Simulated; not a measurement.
# PY, r2SCAN: a self-consistent calculation at fixed positions

Program: an electronic-structure code (development build), plane waves with its own PAW datasets. The cell is a known structure type with other elements put in, at an estimated volume, with no exact symmetry. It was generated, and needn't be a real material.

## Input

Lengths are in Å, energies in eV and positions fractional. Keys for the starting density, mixing and convergence are left out.

```yaml
crystal:
  lattice:
    - [-0.00619318, 2.85347165, 2.8667476]
    - [2.85062595, -0.00078564, 2.86134007]
    - [2.85590854, 2.85334671, -0.00606823]
  atoms:
    - { symbol: P, position: [0.939069, 0.021399, 0.91146] }
    - { symbol: "Y", position: [0.492394, 0.443054, 0.526688] }
kpoints:
  mp_grid: { grid: [5, 6, 5], shift: [0.0, 0.5, 0.0] }
magnetization:
  spin_polarized: false
scf:
  occupations: { method: cold, width: 0.0891 }
  lower_state_search: "off"
hamiltonian:
  pseudopotentials: { kind: paw }
  xc: r2scan
basis:
  ecutwfc: 500
```

## Result

- Free energy: -4621.8742 eV per cell, -2310.9371 eV per atom (its zero depends on the PAW datasets)
- Energy extrapolated to zero smearing: -4621.8742 eV per cell
- Valence electrons: 16
- k-points at the start of the run: 75
- Spin: not polarised

Electrons near each atom are the smooth valence density's integral over a sphere (radii in Å: P 1.39, Y 1.40). The spheres may overlap, only waves up to 11 Å⁻¹ are summed, and the values aren't ionic charges.

| Atom | Electrons |
|---|---|
| P 1 | 4.76 |
| Y 2 | 8.95 |

Long-wave Fourier components of the smooth valence density, as its integral over the cell times exp(-iG·r), in electrons:

| h k l | d, Å | Re | Im |
|---|---|---|---|
| 1 0 0 | 3.306 | -3.68 | 0.59 |
| 0 0 1 | 3.306 | -3.80 | 2.23 |
| 0 1 0 | 3.298 | -3.17 | -2.36 |
| 1 1 1 | 3.296 | -4.07 | 0.30 |
| 1 1 0 | 2.867 | 6.24 | 2.38 |
| 0 1 1 | 2.856 | 6.41 | 1.64 |
| 1 0 1 | 2.854 | 5.75 | 0.80 |
| 1 0 -1 | 2.028 | 3.20 | 0.57 |
| 0 1 -1 | 2.023 | 2.72 | 1.23 |
| 2 1 1 | 2.022 | 2.84 | 1.10 |
| 1 2 1 | 2.019 | 2.67 | 1.84 |
| 1 -1 0 | 2.019 | 2.96 | -0.70 |
| 1 1 2 | 2.018 | 2.91 | 0.51 |
| 1 1 -1 | 1.730 | -1.80 | -1.14 |

This state isn't known to be the ground state.
